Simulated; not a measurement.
# Ba2CaSnO6, PBE: a self-consistent calculation at fixed positions

Program: an electronic-structure code (development build), plane waves with its own PAW datasets. The cell is a known structure type with other elements put in, at an estimated volume. It was generated, and needn't be a real material.

## Input

Lengths are in Å, energies in eV and positions fractional. Keys for the starting density, mixing and convergence are left out.

```yaml
crystal:
  lattice:
    - [0.0, 4.25727, 4.25727]
    - [4.25727, 0.0, 4.25727]
    - [4.25727, 4.25727, 0.0]
  atoms:
    - { symbol: Ba, position: [0.25, 0.25, 0.25] }
    - { symbol: Ba, position: [0.75, 0.75, 0.75] }
    - { symbol: Ca, position: [0.5, 0.5, 0.5] }
    - { symbol: Sn, position: [0.0, 0.0, 0.0] }
    - { symbol: O, position: [0.767, 0.233, 0.233] }
    - { symbol: O, position: [0.233, 0.767, 0.233] }
    - { symbol: O, position: [0.233, 0.767, 0.767] }
    - { symbol: O, position: [0.767, 0.233, 0.767] }
    - { symbol: O, position: [0.233, 0.233, 0.767] }
    - { symbol: O, position: [0.767, 0.767, 0.233] }
kpoints:
  mp_grid: { grid: [4, 4, 4], shift: [0.0, 0.0, 0.0] }
magnetization:
  spin_polarized: false
scf:
  occupations: { method: fermi_dirac, width: 0.1153 }
  lower_state_search: "off"
hamiltonian:
  pseudopotentials: { kind: paw }
  xc: pbe
basis:
  ecutwfc: 420
```

## Result

- Free energy: -23150.6822 eV per cell, -2315.0682 eV per atom (its zero depends on the PAW datasets)
- Energy extrapolated to zero smearing: -23150.4907 eV per cell
- Valence electrons: 80
- k-points at the start of the run: 8
- Spin: not polarised

Electrons near each atom are the smooth valence density's integral over a sphere (radii in Å: Ba 1.40, Ca 1.40, Sn 1.40, O 0.95). The spheres may overlap, only waves up to 11 Å⁻¹ are summed, and the values aren't ionic charges.

| Atom | Electrons |
|---|---|
| Ba 1 | 7.34 |
| Ba 2 | 7.34 |
| Ca 3 | 8.82 |
| Sn 4 | 13.32 |
| O 5 | 5.63 |
| O 6 | 5.63 |
| O 7 | 5.63 |
| O 8 | 5.63 |
| O 9 | 5.63 |
| O 10 | 5.63 |

Long-wave Fourier components of the smooth valence density, as its integral over the cell times exp(-iG·r), in electrons:

| h k l | d, Å | Re | Im |
|---|---|---|---|
| 0 0 1 | 4.916 | 6.69 | 0.00 |
| 0 1 0 | 4.916 | 6.69 | 0.00 |
| 1 0 0 | 4.916 | 6.69 | 0.00 |
| 1 1 1 | 4.916 | 6.69 | 0.00 |
| 0 1 1 | 4.257 | 17.1 | 0.00 |
| 1 0 1 | 4.257 | 17.1 | 0.00 |
| 1 1 0 | 4.257 | 17.1 | 0.00 |
| 1 2 1 | 3.010 | 12.0 | 0.00 |
| 2 1 1 | 3.010 | 12.0 | 0.00 |
| 0 1 -1 | 3.010 | 12.0 | 0.00 |
| 1 0 -1 | 3.010 | 12.0 | 0.00 |
| 1 1 2 | 3.010 | 12.0 | 0.00 |
| 1 -1 0 | 3.010 | 12.0 | 0.00 |
| 0 1 2 | 2.567 | 1.31 | 0.00 |

This state isn't known to be the ground state.
